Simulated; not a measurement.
# Cs4Ni4Cl12, a composed functional: a self-consistent calculation at fixed positions

Program: an electronic-structure code (development build), plane waves with its own PAW datasets. The cell is strained, with displaced atoms. It was generated, and needn't be a real material.

## Input

Lengths are in Å, energies in eV and positions fractional. Keys for the starting density, mixing and convergence are left out.

```yaml
crystal:
  lattice:
    - [3.624399, 6.326613, 0.108105]
    - [-3.619546, 6.427422, 6.131086]
    - [3.661338, -6.24433, 5.965227]
  atoms:
    - { symbol: Cs, position: [0.333003, 0.549941, 0.219118] }
    - { symbol: Cs, position: [0.326215, 0.039363, 0.690695] }
    - { symbol: Cs, position: [0.645096, 0.979465, 0.304205] }
    - { symbol: Cs, position: [0.669628, 0.457024, 0.78852] }
    - { symbol: Ni, position: [0.003708, 0.002544, 0.009288] }
    - { symbol: Ni, position: [0.017947, 0.48577, 0.488359] }
    - { symbol: Ni, position: [0.9944, 0.263152, 0.256306] }
    - { symbol: Ni, position: [0.989937, 0.766345, 0.768352] }
    - { symbol: Cl, position: [0.151864, 0.19334, 0.039237] }
    - { symbol: Cl, position: [0.154804, 0.714007, 0.556155] }
    - { symbol: Cl, position: [0.828008, 0.528624, 0.220748] }
    - { symbol: Cl, position: [0.850815, 0.020775, 0.710273] }
    - { symbol: Cl, position: [0.697627, 0.191265, 0.057864] }
    - { symbol: Cl, position: [0.69954, 0.688039, 0.54306] }
    - { symbol: Cl, position: [0.833238, 0.305123, 0.436797] }
    - { symbol: Cl, position: [0.822992, 0.80924, 0.954767] }
    - { symbol: Cl, position: [0.176532, 0.963382, 0.292042] }
    - { symbol: Cl, position: [0.153178, 0.455753, 0.773407] }
    - { symbol: Cl, position: [0.312748, 0.300359, 0.443728] }
    - { symbol: Cl, position: [0.311363, 0.807853, 0.964199] }
kpoints:
  mp_grid: { grid: [3, 2, 2], shift: [0.0, 0.5, 0.0] }
magnetization:
  spin_polarized: false
scf:
  occupations: { method: fermi_dirac }
  lower_state_search: "off"
hamiltonian:
  pseudopotentials: { kind: paw }
  xc: { exchange: pbe, correlation: lyp }
basis:
  ecutwfc: 420
```

## Result

- Free energy: -59017.2763 eV per cell, -2950.8638 eV per atom (its zero depends on the PAW datasets)
- Energy extrapolated to zero smearing: -59016.8681 eV per cell
- Valence electrons: 192
- k-points at the start of the run: 6
- Spin: not polarised

Electrons near each atom are the smooth valence density's integral over a sphere (radii in Å: Cs 1.40, Ni 1.38, Cl 1.28). The spheres may overlap, only waves up to 11 Å⁻¹ are summed, and the values aren't ionic charges.

| Atom | Electrons |
|---|---|
| Cs 1 | 6.66 |
| Cs 2 | 6.67 |
| Cs 3 | 6.67 |
| Cs 4 | 6.65 |
| Ni 5 | 17.26 |
| Ni 6 | 17.29 |
| Ni 7 | 17.32 |
| Ni 8 | 17.19 |
| Cl 9 | 6.19 |
| Cl 10 | 6.17 |
| Cl 11 | 6.22 |
| Cl 12 | 6.21 |
| Cl 13 | 6.20 |
| Cl 14 | 6.18 |
| Cl 15 | 6.23 |
| Cl 16 | 6.19 |
| Cl 17 | 6.18 |
| Cl 18 | 6.16 |
| Cl 19 | 6.24 |
| Cl 20 | 6.19 |

Long-wave Fourier components of the smooth valence density, as its integral over the cell times exp(-iG·r), in electrons:

| h k l | d, Å | Re | Im |
|---|---|---|---|
| 0 1 0 | 8.769 | 2.05 | -2.31 |
| 0 0 1 | 8.691 | -1.40 | -3.85 |
| 1 1 -1 | 6.329 | 70.9 | 0.25 |
| 1 1 0 | 6.326 | 0.33 | -2.97 |
| 0 1 -1 | 6.308 | 72.4 | 0.20 |
| 1 0 0 | 6.293 | 69.2 | -0.43 |
| 1 0 -1 | 6.162 | 2.21 | 1.87 |
| 0 1 1 | 6.046 | 0.33 | 6.95 |
| 1 2 -1 | 4.490 | -1.04 | -1.26 |
| 1 0 1 | 4.444 | 1.21 | 2.60 |
| 1 2 0 | 4.439 | -1.72 | 6.85 |
| 1 1 -2 | 4.410 | 1.10 | 5.23 |
| 1 1 1 | 4.407 | 2.14 | 1.06 |
| 1 -1 0 | 4.406 | 0.13 | 1.54 |

This state isn't known to be the ground state.
